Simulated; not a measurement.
# PGeH4I, PBE: a self-consistent calculation at fixed positions

Program: an electronic-structure code (development build), plane waves with its own PAW datasets. The system is an isolated atom, molecule or cluster in a periodic box.

## Input

Lengths are in Å, energies in eV and positions fractional. Keys for the starting density, mixing and convergence are left out.

```yaml
crystal:
  lattice:
    - [11.051986, 0.0, 0.0]
    - [0.0, 11.427452, 0.0]
    - [0.0, 0.0, 10.689771]
  atoms:
    - { symbol: P, position: [0.445086676, 0.560326128, 0.644339242] }
    - { symbol: Ge, position: [0.570847417, 0.459657239, 0.513003099] }
    - { symbol: H, position: [0.344004423, 0.522501257, 0.587120409] }
    - { symbol: H, position: [0.464590617, 0.667298336, 0.597570303] }
    - { symbol: H, position: [0.646547439, 0.368684504, 0.593664726] }
    - { symbol: H, position: [0.655995577, 0.539650185, 0.450352039] }
    - { symbol: I, position: [0.445669497, 0.332701664, 0.355660758] }
kpoints:
  mp_grid: { grid: [1, 1, 1], shift: [0.0, 0.0, 0.0] }
magnetization:
  spin_polarized: false
scf:
  occupations: { method: fermi_dirac }
  lower_state_search: "off"
hamiltonian:
  pseudopotentials: { kind: paw }
  xc: pbe
basis:
  ecutwfc: 420
```

## Result

- Free energy: -12626.7345 eV per cell, -1803.8192 eV per atom (its zero depends on the PAW datasets)
- Energy extrapolated to zero smearing: -12626.7345 eV per cell
- Valence electrons: 40
- k-points at the start of the run: 1
- Spin: not polarised

Electrons near each atom are the smooth valence density's integral over a sphere (radii in Å: P 1.39, Ge 1.40, H 0.66, I 1.40). The spheres may overlap, only waves up to 11 Å⁻¹ are summed, and the values aren't ionic charges.

| Atom | Electrons |
|---|---|
| P 1 | 5.07 |
| Ge 2 | 13.33 |
| H 3 | 0.79 |
| H 4 | 0.80 |
| H 5 | 0.66 |
| H 6 | 0.72 |
| I 7 | 15.08 |

Long-wave Fourier components of the smooth valence density, as its integral over the cell times exp(-iG·r), in electrons:

| h k l | d, Å | Re | Im |
|---|---|---|---|
| 0 1 0 | 11.428 | -28.5 | -15.4 |
| 1 0 0 | 11.052 | -34.5 | -0.68 |
| 0 0 1 | 10.690 | -29.5 | -6.82 |
| 1 1 0 | 7.944 | 22.4 | 11.9 |
| 1 -1 0 | 7.944 | 26.3 | -15.5 |
| 0 1 1 | 7.807 | 10.5 | 11.4 |
| 0 1 -1 | 7.807 | 33.9 | 9.14 |
| 1 0 1 | 7.684 | 22.2 | 4.49 |
| 1 0 -1 | 7.684 | 28.3 | -8.46 |
| 1 1 1 | 6.376 | -6.66 | -2.65 |
| 1 1 -1 | 6.376 | -30.1 | -8.89 |
| 1 -1 1 | 6.376 | -29.1 | 6.73 |
| 1 -1 -1 | 6.376 | -9.78 | 18.1 |
| 0 2 0 | 5.714 | 7.34 | 15.3 |

This state isn't known to be the ground state.
